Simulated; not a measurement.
# SiIr3F8, PBE: a self-consistent calculation at fixed positions

Program: an electronic-structure code (development build), plane waves with its own PAW datasets. The cell is a known structure type with other elements put in, then strained and with its atoms displaced. It was generated, and needn't be a real material.

## Input

Lengths are in Å, energies in eV and positions fractional. Keys for the starting density, mixing and convergence are left out.

```yaml
crystal:
  lattice:
    - [-0.071034, 5.006018, 0.014219]
    - [5.20213, -0.071034, 0.040449]
    - [2.525228, 2.453318, -4.92766]
  atoms:
    - { symbol: Si, position: [0.983219, 0.000556, 0.007222] }
    - { symbol: Ir, position: [0.274935, 0.757314, 0.49016] }
    - { symbol: Ir, position: [0.744771, 0.248553, 0.51914] }
    - { symbol: Ir, position: [0.491353, 0.493458, 0.010422] }
    - { symbol: F, position: [0.353641, 0.343601, 0.765898] }
    - { symbol: F, position: [0.349331, 0.890397, 0.766164] }
    - { symbol: F, position: [0.899545, 0.88149, 0.766968] }
    - { symbol: F, position: [0.889698, 0.350009, 0.772713] }
    - { symbol: F, position: [0.6655, 0.118272, 0.237821] }
    - { symbol: F, position: [0.652711, 0.637336, 0.241534] }
    - { symbol: F, position: [0.118971, 0.656441, 0.2359] }
    - { symbol: F, position: [0.108029, 0.095868, 0.254685] }
kpoints:
  mp_grid: { grid: [4, 4, 4], shift: [0.0, 0.0, 0.0] }
magnetization:
  spin_polarized: false
scf:
  occupations: { method: fermi_dirac }
  lower_state_search: "off"
hamiltonian:
  pseudopotentials: { kind: paw }
  xc: pbe
basis:
  ecutwfc: 420
```

## Result

- Free energy: -42887.7870 eV per cell, -3573.9822 eV per atom (its zero depends on the PAW datasets)
- Energy extrapolated to zero smearing: -42887.5354 eV per cell
- Valence electrons: 111
- k-points at the start of the run: 36
- Spin: not polarised

Electrons near each atom are the smooth valence density's integral over a sphere (radii in Å: Si 1.40, Ir 1.40, F 0.96). The spheres may overlap, only waves up to 11 Å⁻¹ are summed, and the values aren't ionic charges.

| Atom | Electrons |
|---|---|
| Si 1 | 3.80 |
| Ir 2 | 15.74 |
| Ir 3 | 15.75 |
| Ir 4 | 15.67 |
| F 5 | 6.73 |
| F 6 | 6.73 |
| F 7 | 6.73 |
| F 8 | 6.73 |
| F 9 | 6.75 |
| F 10 | 6.74 |
| F 11 | 6.72 |
| F 12 | 6.73 |

Long-wave Fourier components of the smooth valence density, as its integral over the cell times exp(-iG·r), in electrons:

| h k l | d, Å | Re | Im |
|---|---|---|---|
| 0 0 1 | 4.955 | -7.27 | -0.30 |
| 0 1 0 | 4.635 | -5.96 | -0.42 |
| 0 1 1 | 4.574 | -5.57 | 0.32 |
| 1 0 0 | 4.478 | -8.47 | -0.41 |
| 1 0 1 | 4.456 | -6.06 | 0.28 |
| 1 -1 0 | 3.657 | -9.38 | -0.43 |
| 1 1 1 | 3.557 | -9.22 | 1.10 |
| 1 -1 1 | 2.952 | 29.7 | -2.00 |
| 1 -1 -1 | 2.933 | 28.5 | 0.60 |
| 1 1 0 | 2.910 | 31.7 | -0.71 |
| 1 1 2 | 2.869 | 29.0 | -2.87 |
| 0 1 -1 | 2.808 | -14.3 | -0.94 |
| 0 1 2 | 2.768 | -13.6 | 1.51 |
| 1 0 -1 | 2.764 | -8.58 | -0.54 |

This state isn't known to be the ground state.
